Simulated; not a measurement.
# Ag4S4C4N4, a composed functional: a self-consistent calculation at fixed positions

Program: an electronic-structure code (development build), plane waves with its own PAW datasets. The cell matches entry 8100412 of the Crystallography Open Database, at 0.988 times its volume per atom.

## Input

Lengths are in Å, energies in eV and positions fractional. Keys for the starting density, mixing and convergence are left out.

```yaml
crystal:
  lattice:
    - [4.378701, 3.983264, 0.0]
    - [4.378701, -3.983264, 0.0]
    - [0.534648, 0.0, -8.157204]
  atoms:
    - { symbol: Ag, position: [0.45804, 0.75408, 0.90484] }
    - { symbol: Ag, position: [0.24592, 0.54196, 0.59516] }
    - { symbol: Ag, position: [0.54196, 0.24592, 0.09516] }
    - { symbol: Ag, position: [0.75408, 0.45804, 0.40484] }
    - { symbol: S, position: [0.70259, 0.76679, 0.193] }
    - { symbol: S, position: [0.23321, 0.29741, 0.307] }
    - { symbol: S, position: [0.29741, 0.23321, 0.807] }
    - { symbol: S, position: [0.76679, 0.70259, 0.693] }
    - { symbol: C, position: [0.9577, 0.7517, 0.1064] }
    - { symbol: C, position: [0.2483, 0.0423, 0.3936] }
    - { symbol: C, position: [0.0423, 0.2483, 0.8936] }
    - { symbol: C, position: [0.7517, 0.9577, 0.6064] }
    - { symbol: "N", position: [0.1411, 0.7397, 0.0439] }
    - { symbol: "N", position: [0.2603, 0.8589, 0.4561] }
    - { symbol: "N", position: [0.8589, 0.2603, 0.9561] }
    - { symbol: "N", position: [0.7397, 0.1411, 0.5439] }
kpoints:
  mp_grid: { grid: [3, 3, 3], shift: [0.0, 0.0, 0.0] }
magnetization:
  spin_polarized: false
scf:
  occupations: { method: fermi_dirac }
  lower_state_search: "off"
hamiltonian:
  pseudopotentials: { kind: paw }
  xc: { exchange: rpw86, correlation: none }
basis:
  ecutwfc: 420
```

## Result

- Free energy: -36392.5390 eV per cell, -2274.5337 eV per atom (its zero depends on the PAW datasets)
- Energy extrapolated to zero smearing: -36392.5390 eV per cell
- Valence electrons: 136
- k-points at the start of the run: 10
- Spin: not polarised

Electrons near each atom are the smooth valence density's integral over a sphere (radii in Å: Ag 1.40, S 1.32, C 1.06, N 1.02). The spheres may overlap, only waves up to 11 Å⁻¹ are summed, and the values aren't ionic charges.

| Atom | Electrons |
|---|---|
| Ag 1 | 17.99 |
| Ag 2 | 17.99 |
| Ag 3 | 17.99 |
| Ag 4 | 17.99 |
| S 5 | 5.72 |
| S 6 | 5.72 |
| S 7 | 5.72 |
| S 8 | 5.72 |
| C 9 | 4.85 |
| C 10 | 4.85 |
| C 11 | 4.85 |
| C 12 | 4.85 |
| N 13 | 5.31 |
| N 14 | 5.31 |
| N 15 | 5.31 |
| N 16 | 5.31 |

Long-wave Fourier components of the smooth valence density, as its integral over the cell times exp(-iG·r), in electrons:

| h k l | d, Å | Re | Im |
|---|---|---|---|
| 0 1 0 | 5.887 | -21.7 | 0.00 |
| 1 0 0 | 5.887 | -21.7 | 0.00 |
| 0 1 1 | 4.877 | 1.46 | 0.00 |
| 1 0 1 | 4.877 | -1.46 | 0.00 |
| 0 1 -1 | 4.677 | 31.9 | 0.00 |
| 1 0 -1 | 4.677 | -31.9 | 0.00 |
| 1 1 0 | 4.369 | 7.99 | 0.00 |
| 0 0 2 | 4.079 | 26.9 | 0.00 |
| 1 -1 0 | 3.983 | -13.2 | 0.00 |
| 1 -1 1 | 3.579 | -34.1 | 0.00 |
| 1 -1 -1 | 3.579 | 34.1 | 0.00 |
| 0 1 2 | 3.424 | -7.76 | 0.00 |
| 1 0 2 | 3.424 | -7.76 | 0.00 |
| 0 1 -2 | 3.286 | 0.16 | 0.00 |

This state isn't known to be the ground state.
